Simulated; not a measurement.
# Sm2Te2Se6Zn2, a composed functional: a self-consistent calculation at fixed positions

Program: an electronic-structure code (development build), plane waves with its own PAW datasets. The cell is a known structure type with other elements put in, then strained and with its atoms displaced. It was generated, and needn't be a real material.

## Input

Lengths are in Å, energies in eV and positions fractional. Keys for the starting density, mixing and convergence are left out.

```yaml
crystal:
  lattice:
    - [4.0877, 0.057153, -0.032282]
    - [1.936501, -7.410268, 0.091326]
    - [0.085465, 0.151476, -10.849059]
  atoms:
    - { symbol: Sm, position: [0.021312, 0.00258, 0.990311] }
    - { symbol: Sm, position: [0.992304, 0.02093, 0.482982] }
    - { symbol: Te, position: [0.707801, 0.522576, 0.762532] }
    - { symbol: Te, position: [0.264809, 0.488305, 0.25565] }
    - { symbol: Se, position: [0.408654, 0.222892, 0.929913] }
    - { symbol: Se, position: [0.618561, 0.740462, 0.435069] }
    - { symbol: Se, position: [0.65203, 0.743667, 0.0582] }
    - { symbol: Se, position: [0.361439, 0.25451, 0.569161] }
    - { symbol: Se, position: [0.103044, 0.909124, 0.74275] }
    - { symbol: Se, position: [0.950227, 0.117089, 0.250151] }
    - { symbol: Zn, position: [0.438707, 0.064779, 0.737452] }
    - { symbol: Zn, position: [0.534445, 0.898068, 0.248597] }
kpoints:
  mp_grid: { grid: [5, 3, 2], shift: [0.5, 0.0, 0.0] }
magnetization:
  spin_polarized: false
scf:
  occupations: { method: gaussian, width: 0.0695 }
  lower_state_search: "off"
hamiltonian:
  pseudopotentials: { kind: paw }
  xc: { exchange: { pbe: 0.31, rpw86: 0.69 }, correlation: lda }
basis:
  ecutwfc: 420
```

## Result

- Free energy: -70791.9377 eV per cell, -5899.3281 eV per atom (its zero depends on the PAW datasets)
- Energy extrapolated to zero smearing: -70791.9032 eV per cell
- Valence electrons: 184
- k-points at the start of the run: 16
- Spin: not polarised

Electrons near each atom are the smooth valence density's integral over a sphere (radii in Å: Sm 1.40, Te 1.40, Se 1.40, Zn 1.40). The spheres may overlap, only waves up to 11 Å⁻¹ are summed, and the values aren't ionic charges.

| Atom | Electrons |
|---|---|
| Sm 1 | 13.81 |
| Sm 2 | 13.79 |
| Te 3 | 13.84 |
| Te 4 | 13.85 |
| Se 5 | 15.17 |
| Se 6 | 15.01 |
| Se 7 | 15.05 |
| Se 8 | 15.12 |
| Se 9 | 15.45 |
| Se 10 | 15.15 |
| Zn 11 | 11.94 |
| Zn 12 | 11.44 |

Long-wave Fourier components of the smooth valence density, as its integral over the cell times exp(-iG·r), in electrons:

| h k l | d, Å | Re | Im |
|---|---|---|---|
| 0 0 1 | 10.845 | -0.60 | 0.67 |
| 0 1 0 | 7.434 | 42.6 | -0.62 |
| 0 1 -1 | 6.214 | -12.0 | -1.35 |
| 0 1 1 | 6.053 | 14.2 | 5.82 |
| 0 0 2 | 5.422 | -11.9 | 5.11 |
| 0 1 -2 | 4.441 | 9.51 | -1.11 |
| 0 1 2 | 4.324 | 8.26 | -0.38 |
| 1 0 0 | 3.969 | -14.0 | -4.29 |
| 1 1 0 | 3.912 | -7.12 | -12.0 |
| 1 0 1 | 3.754 | 8.54 | -1.14 |
| 0 2 0 | 3.717 | 8.94 | -9.32 |
| 1 0 -1 | 3.700 | -9.70 | 9.55 |
| 1 1 1 | 3.688 | -1.11 | 0.65 |
| 1 1 -1 | 3.672 | -0.94 | 0.51 |

A later search on this cell and these settings reached a state 2.6 meV per atom lower, so the state above isn't the ground state.
